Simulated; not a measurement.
# Sn2CdS8Li4, PBE: a self-consistent calculation at fixed positions

Program: an electronic-structure code (development build), plane waves with its own PAW datasets. The cell is a crystal's, with a point defect. It was generated, and needn't be a real material.

## Input

Lengths are in Å, energies in eV and positions fractional. Keys for the starting density, mixing and convergence are left out.

```yaml
crystal:
  lattice:
    - [7.570645, 0.094877, -0.164353]
    - [0.083105, 7.241324, -0.26677]
    - [-0.134048, -0.248402, 6.445186]
  atoms:
    - { symbol: Sn, position: [0.51268, 0.189519, 0.818595] }
    - { symbol: Sn, position: [0.008118, 0.812287, 0.33892] }
    - { symbol: Cd, position: [0.04704, 0.147362, 0.786458] }
    - { symbol: S, position: [0.512263, 0.186154, 0.180103] }
    - { symbol: S, position: [0.993834, 0.850066, 0.670696] }
    - { symbol: S, position: [0.50434, 0.84386, 0.711859] }
    - { symbol: S, position: [0.00462, 0.173024, 0.168108] }
    - { symbol: S, position: [0.272115, 0.339018, 0.656146] }
    - { symbol: S, position: [0.238797, 0.663409, 0.186511] }
    - { symbol: S, position: [0.731304, 0.330502, 0.675535] }
    - { symbol: S, position: [0.753195, 0.663479, 0.157991] }
    - { symbol: Li, position: [0.217211, 0.320401, 0.363171] }
    - { symbol: Li, position: [0.270772, 0.649651, 0.824796] }
    - { symbol: Li, position: [0.766211, 0.321549, 0.318082] }
    - { symbol: Li, position: [0.745166, 0.644794, 0.779701] }
kpoints:
  mp_grid: { grid: [3, 3, 3], shift: [0.5, 0.5, 0.0] }
magnetization:
  spin_polarized: false
scf:
  occupations: { method: fermi_dirac }
  lower_state_search: "off"
hamiltonian:
  pseudopotentials: { kind: paw }
  xc: pbe
basis:
  ecutwfc: 420
```

## Result

- Free energy: -28344.6674 eV per cell, -1889.6445 eV per atom (its zero depends on the PAW datasets)
- Energy extrapolated to zero smearing: -28344.4987 eV per cell
- Valence electrons: 108
- k-points at the start of the run: 14
- Spin: not polarised

Electrons near each atom are the smooth valence density's integral over a sphere (radii in Å: Sn 1.40, Cd 1.40, S 1.32, Li 1.40). The spheres may overlap, only waves up to 11 Å⁻¹ are summed, and the values aren't ionic charges.

| Atom | Electrons |
|---|---|
| Sn 1 | 12.52 |
| Sn 2 | 12.55 |
| Cd 3 | 18.91 |
| S 4 | 5.25 |
| S 5 | 5.65 |
| S 6 | 5.16 |
| S 7 | 5.27 |
| S 8 | 5.55 |
| S 9 | 5.30 |
| S 10 | 5.48 |
| S 11 | 5.15 |
| Li 12 | 3.43 |
| Li 13 | 2.79 |
| Li 14 | 3.02 |
| Li 15 | 2.91 |

Long-wave Fourier components of the smooth valence density, as its integral over the cell times exp(-iG·r), in electrons:

| h k l | d, Å | Re | Im |
|---|---|---|---|
| 1 0 0 | 7.564 | 17.1 | -4.30 |
| 0 1 0 | 7.224 | 14.7 | -16.2 |
| 0 0 1 | 6.428 | 2.38 | 18.8 |
| 1 1 0 | 5.282 | 8.31 | 5.45 |
| 1 -1 0 | 5.169 | 13.2 | -10.4 |
| 1 0 -1 | 5.001 | -10.1 | 6.68 |
| 0 1 -1 | 4.990 | -21.4 | -18.7 |
| 1 0 1 | 4.801 | -4.13 | -5.25 |
| 0 1 1 | 4.634 | 24.7 | 2.42 |
| 1 1 -1 | 4.258 | -15.7 | -4.70 |
| 1 -1 1 | 4.078 | -10.8 | 10.9 |
| 1 -1 -1 | 3.979 | 6.52 | -3.32 |
| 1 1 1 | 3.924 | 11.2 | -6.57 |
| 2 0 0 | 3.782 | 23.5 | -12.0 |

This state isn't known to be the ground state.
